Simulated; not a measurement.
# BrO6MoLi2, PBE: a self-consistent calculation at fixed positions

Program: an electronic-structure code (development build), plane waves with its own PAW datasets. The cell is a known structure type with other elements put in, at an estimated volume. It was generated, and needn't be a real material.

## Input

Lengths are in Å, energies in eV and positions fractional. Keys for the starting density, mixing and convergence are left out.

```yaml
crystal:
  lattice:
    - [0.0, 5.25106, 0.0]
    - [5.25106, 0.0, 0.0]
    - [2.62553, 2.62553, -3.726128]
  atoms:
    - { symbol: Br, position: [0.5, 0.5, 0.0] }
    - { symbol: O, position: [0.232, 0.232, 0.536] }
    - { symbol: O, position: [0.768, 0.768, 0.464] }
    - { symbol: Mo, position: [0.0, 0.0, 0.0] }
    - { symbol: Li, position: [0.75, 0.25, 0.5] }
    - { symbol: Li, position: [0.25, 0.75, 0.5] }
    - { symbol: O, position: [0.2341, 0.2341, 0.0] }
    - { symbol: O, position: [0.2341, 0.7659, 0.0] }
    - { symbol: O, position: [0.7659, 0.7659, 0.0] }
    - { symbol: O, position: [0.7659, 0.2341, 0.0] }
kpoints:
  mp_grid: { grid: [4, 4, 5], shift: [0.0, 0.0, 0.5] }
magnetization:
  spin_polarized: false
scf:
  occupations: { method: cold, width: 0.0103 }
  lower_state_search: "off"
hamiltonian:
  pseudopotentials: { kind: paw }
  xc: pbe
basis:
  ecutwfc: 420
```

## Result

- Free energy: -11542.9801 eV per cell, -1154.2980 eV per atom (its zero depends on the PAW datasets)
- Energy extrapolated to zero smearing: -11542.9802 eV per cell
- Valence electrons: 63
- k-points at the start of the run: 27
- Spin: not polarised

Electrons near each atom are the smooth valence density's integral over a sphere (radii in Å: Br 1.40, O 0.95, Mo 1.40, Li 1.40). The spheres may overlap, only waves up to 11 Å⁻¹ are summed, and the values aren't ionic charges.

| Atom | Electrons |
|---|---|
| Br 1 | 6.82 |
| O 2 | 5.89 |
| O 3 | 5.89 |
| Mo 4 | 16.33 |
| Li 5 | 2.37 |
| Li 6 | 2.37 |
| O 7 | 5.89 |
| O 8 | 5.89 |
| O 9 | 5.89 |
| O 10 | 5.89 |

Long-wave Fourier components of the smooth valence density, as its integral over the cell times exp(-iG·r), in electrons:

| h k l | d, Å | Re | Im |
|---|---|---|---|
| 0 1 0 | 4.293 | 9.09 | 0.00 |
| 0 1 1 | 4.293 | 9.10 | 0.00 |
| 1 0 0 | 4.293 | 9.09 | 0.00 |
| 1 0 1 | 4.293 | 9.10 | 0.00 |
| 0 0 1 | 3.726 | 18.9 | 0.00 |
| 1 1 1 | 3.713 | 18.8 | 0.00 |
| 1 -1 0 | 3.713 | 18.8 | 0.00 |
| 1 1 0 | 2.630 | 3.93 | 0.00 |
| 1 1 2 | 2.630 | 3.93 | 0.00 |
| 1 -1 1 | 2.630 | 3.94 | 0.00 |
| 1 -1 -1 | 2.630 | 3.94 | 0.00 |
| 0 2 1 | 2.626 | 3.89 | 0.00 |
| 2 0 1 | 2.626 | 3.89 | 0.00 |
| 0 1 2 | 2.245 | 3.07 | 0.00 |

This state isn't known to be the ground state.
